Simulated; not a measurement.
# S4Ho2Li2, r2SCAN +U: a self-consistent calculation at fixed positions

Program: an electronic-structure code (development build), plane waves with its own PAW datasets. The cell is a known structure type with other elements put in, at an estimated volume. It was generated, and needn't be a real material.

## Input

Lengths are in Å, energies in eV and positions fractional. Keys for the starting density, mixing and convergence are left out.

```yaml
crystal:
  lattice:
    - [0.0, 6.67407134, 0.0]
    - [3.85328068, 0.0, 0.0]
    - [0.0, -2.22469011, 6.51506819]
  atoms:
    - { symbol: S, position: [0.258, 0.0, 0.774] }
    - { symbol: S, position: [0.758, 0.5, 0.774] }
    - { symbol: S, position: [0.242, 0.5, 0.226] }
    - { symbol: S, position: [0.742, 0.0, 0.226] }
    - { symbol: Ho, position: [0.0, 0.0, 0.0], spin: 4.0 }
    - { symbol: Ho, position: [0.5, 0.5, 0.0], spin: -4.0 }
    - { symbol: Li, position: [0.0, 0.5, 0.5] }
    - { symbol: Li, position: [0.5, 0.0, 0.5] }
kpoints:
  mp_grid: { grid: [3, 5, 3], shift: [0.0, 0.5, 0.0] }
magnetization:
  spin_polarized: true
scf:
  occupations: { method: fermi_dirac }
hamiltonian:
  pseudopotentials: { kind: paw }
  xc: r2scan
  hubbard:
    projectors: all-electron-ortho-atomic
    sites: [{ species: Ho, l: f, u_eff: 5.21 }]
basis:
  ecutwfc: 500
```

## Result

- Free energy: -26713.6455 eV per cell, -3339.2057 eV per atom (its zero depends on the PAW datasets)
- Energy extrapolated to zero smearing: -26713.6455 eV per cell
- Valence electrons: 72
- k-points at the start of the run: 23 (the crystal's symmetry wasn't imposed)
- Spin: collinear
- Total spin moment of the cell: about 0.0 μB

Electrons near each atom are the smooth valence density's integral over a sphere (radii in Å: S 1.32, Ho 1.40, Li 1.40). The spheres may overlap, only waves up to 11 Å⁻¹ are summed, and the values aren't ionic charges. The spin moments are the program's own, from other spheres that don't overlap.

| Atom | Electrons | Spin moment, μB |
|---|---|---|
| S 1 | 5.47 | 0.01 |
| S 2 | 5.47 | -0.01 |
| S 3 | 5.47 | -0.01 |
| S 4 | 5.47 | 0.01 |
| Ho 5 | 18.83 | 4.00 |
| Ho 6 | 18.83 | -4.00 |
| Li 7 | 2.37 | 0.00 |
| Li 8 | 2.37 | 0.00 |

Long-wave Fourier components of the smooth valence density, as its integral over the cell times exp(-iG·r), in electrons:

| h k l | d, Å | Re | Im |
|---|---|---|---|
| 0 0 1 | 6.515 | 35.2 | 0.00 |
| 1 1 0 | 3.289 | 24.0 | 0.00 |
| 1 -1 0 | 3.289 | 24.0 | 0.00 |
| 2 0 -1 | 3.289 | 24.0 | 0.00 |
| 0 0 2 | 3.257 | 20.3 | 0.00 |
| 1 1 -1 | 3.158 | 19.6 | 0.00 |
| 1 -1 -1 | 3.158 | 19.6 | 0.00 |
| 2 0 0 | 3.158 | 19.6 | 0.00 |
| 1 1 1 | 2.756 | 37.6 | 0.00 |
| 1 -1 1 | 2.756 | 37.6 | 0.00 |
| 2 0 -2 | 2.756 | 37.6 | 0.00 |
| 1 1 -2 | 2.538 | 18.2 | 0.00 |
| 1 -1 -2 | 2.538 | 18.2 | 0.00 |
| 2 0 1 | 2.538 | 18.2 | 0.00 |

This state isn't known to be the ground state. An open f shell has many self-consistent states, and a run often ends in a higher one.
